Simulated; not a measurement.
# BeOI2, r2SCAN: a self-consistent calculation at fixed positions

Program: an electronic-structure code (development build), plane waves with its own PAW datasets. The system is an isolated atom, molecule or cluster in a periodic box.

## Input

Lengths are in Å, energies in eV and positions fractional. Keys for the starting density, mixing and convergence are left out.

```yaml
crystal:
  lattice:
    - [13.746988, 0.0, 0.0]
    - [0.0, 13.746988, 0.0]
    - [0.0, 0.0, 13.746988]
  atoms:
    - { symbol: Be, position: [0.5, 0.5, 0.5] }
    - { symbol: O, position: [0.601726006, 0.5, 0.541790754] }
    - { symbol: I, position: [0.425988046, 0.628192465, 0.56081071] }
    - { symbol: I, position: [0.425988046, 0.371807535, 0.56081071] }
kpoints:
  mp_grid: { grid: [1, 1, 1], shift: [0.0, 0.0, 0.0] }
magnetization:
  spin_polarized: false
scf:
  occupations: { method: fermi_dirac }
  lower_state_search: "off"
hamiltonian:
  pseudopotentials: { kind: paw }
  xc: r2scan
basis:
  ecutwfc: 500
```

## Result

- Free energy: -15714.3598 eV per cell, -3928.5899 eV per atom (its zero depends on the PAW datasets)
- Energy extrapolated to zero smearing: -15714.2170 eV per cell
- Valence electrons: 42
- k-points at the start of the run: 1
- Spin: not polarised

Electrons near each atom are the smooth valence density's integral over a sphere (radii in Å: Be 1.31, O 0.95, I 1.40). The spheres may overlap, only waves up to 11 Å⁻¹ are summed, and the values aren't ionic charges.

| Atom | Electrons |
|---|---|
| Be 1 | 3.21 |
| O 2 | 5.44 |
| I 3 | 15.07 |
| I 4 | 15.07 |

Long-wave Fourier components of the smooth valence density, as its integral over the cell times exp(-iG·r), in electrons:

| h k l | d, Å | Re | Im |
|---|---|---|---|
| 0 0 1 | 13.747 | -38.2 | 13.9 |
| 0 1 0 | 13.747 | -30.7 | 0.00 |
| 1 0 0 | 13.747 | -36.1 | -11.1 |
| 0 1 1 | 9.721 | 28.0 | -9.91 |
| 0 1 -1 | 9.721 | 28.0 | 9.91 |
| 1 0 1 | 9.721 | 37.2 | -2.17 |
| 1 0 -1 | 9.721 | 28.4 | 21.8 |
| 1 1 0 | 9.721 | 26.2 | 6.32 |
| 1 -1 0 | 9.721 | 26.2 | 6.32 |
| 1 1 1 | 7.937 | -26.6 | 2.95 |
| 1 1 -1 | 7.937 | -21.3 | -14.0 |
| 1 -1 1 | 7.937 | -26.6 | 2.95 |
| 1 -1 -1 | 7.937 | -21.3 | -14.0 |
| 0 0 2 | 6.873 | 28.3 | -23.9 |

This state isn't known to be the ground state.
